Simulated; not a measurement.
# ZrCs2Cl6, PBE: a self-consistent calculation at fixed positions

Program: an electronic-structure code (development build), plane waves with its own PAW datasets. The cell is a slab in vacuum. It was generated, and needn't be a real material.

## Input

Lengths are in Å, energies in eV and positions fractional. Keys for the starting density, mixing and convergence are left out.

```yaml
crystal:
  lattice:
    - [7.293916, 0.0, 0.0]
    - [3.568342, -6.312286, 0.0]
    - [0.0, 0.0, 21.64854572]
  atoms:
    - { symbol: Zr, position: [0.348353, 0.288186, 0.60736393] }
    - { symbol: Cs, position: [0.254075, 0.253467, 0.41704022] }
    - { symbol: Cs, position: [0.994545, 0.934864, 0.55003296] }
    - { symbol: Cl, position: [0.443672, 0.477186, 0.5436547] }
    - { symbol: Cl, position: [0.284775, 0.800697, 0.39930627] }
    - { symbol: Cl, position: [0.786064, 0.802237, 0.39263607] }
    - { symbol: Cl, position: [0.986909, 0.442673, 0.53482708] }
    - { symbol: Cl, position: [0.827672, 0.258497, 0.4036234] }
    - { symbol: Cl, position: [0.411538, 0.979565, 0.53724358] }
kpoints:
  mp_grid: { grid: [3, 3, 1], shift: [0.5, 0.5, 0.0] }
magnetization:
  spin_polarized: false
scf:
  occupations: { method: cold, width: 0.1457 }
  lower_state_search: "off"
hamiltonian:
  pseudopotentials: { kind: paw }
  xc: pbe
efield:
  axis: 3
  dipole_correction: true
  amplitude: -0.195
basis:
  ecutwfc: 420
```

## Result

- Free energy: -22008.6238 eV per cell, -2445.4026 eV per atom (its zero depends on the PAW datasets)
- Energy extrapolated to zero smearing: -22008.5925 eV per cell
- Valence electrons: 72
- k-points at the start of the run: 5
- Spin: not polarised

Electrons near each atom are the smooth valence density's integral over a sphere (radii in Å: Zr 1.40, Cs 1.40, Cl 1.28). The spheres may overlap, only waves up to 11 Å⁻¹ are summed, and the values aren't ionic charges.

| Atom | Electrons |
|---|---|
| Zr 1 | 9.90 |
| Cs 2 | 6.72 |
| Cs 3 | 6.68 |
| Cl 4 | 6.24 |
| Cl 5 | 6.00 |
| Cl 6 | 5.97 |
| Cl 7 | 6.14 |
| Cl 8 | 6.01 |
| Cl 9 | 6.18 |

Long-wave Fourier components of the smooth valence density, as its integral over the cell times exp(-iG·r), in electrons:

| h k l | d, Å | Re | Im |
|---|---|---|---|
| 0 0 1 | 21.648 | -61.9 | -1.86 |
| 0 0 2 | 10.824 | 36.6 | 1.50 |
| 0 0 3 | 7.216 | -7.64 | 2.36 |
| 1 0 0 | 6.350 | -0.89 | -13.7 |
| 0 1 0 | 6.312 | 1.52 | -10.2 |
| 1 1 0 | 6.281 | -6.71 | 3.91 |
| 1 0 1 | 6.093 | 6.27 | 7.48 |
| 1 0 -1 | 6.093 | -5.63 | 16.3 |
| 0 1 1 | 6.060 | 4.61 | 5.32 |
| 0 1 -1 | 6.060 | -6.96 | 11.6 |
| 1 1 1 | 6.033 | -0.78 | -5.09 |
| 1 1 -1 | 6.033 | 11.6 | 0.01 |
| 1 0 2 | 5.477 | -7.93 | -0.72 |
| 1 0 -2 | 5.477 | 9.84 | -13.8 |

This state isn't known to be the ground state.
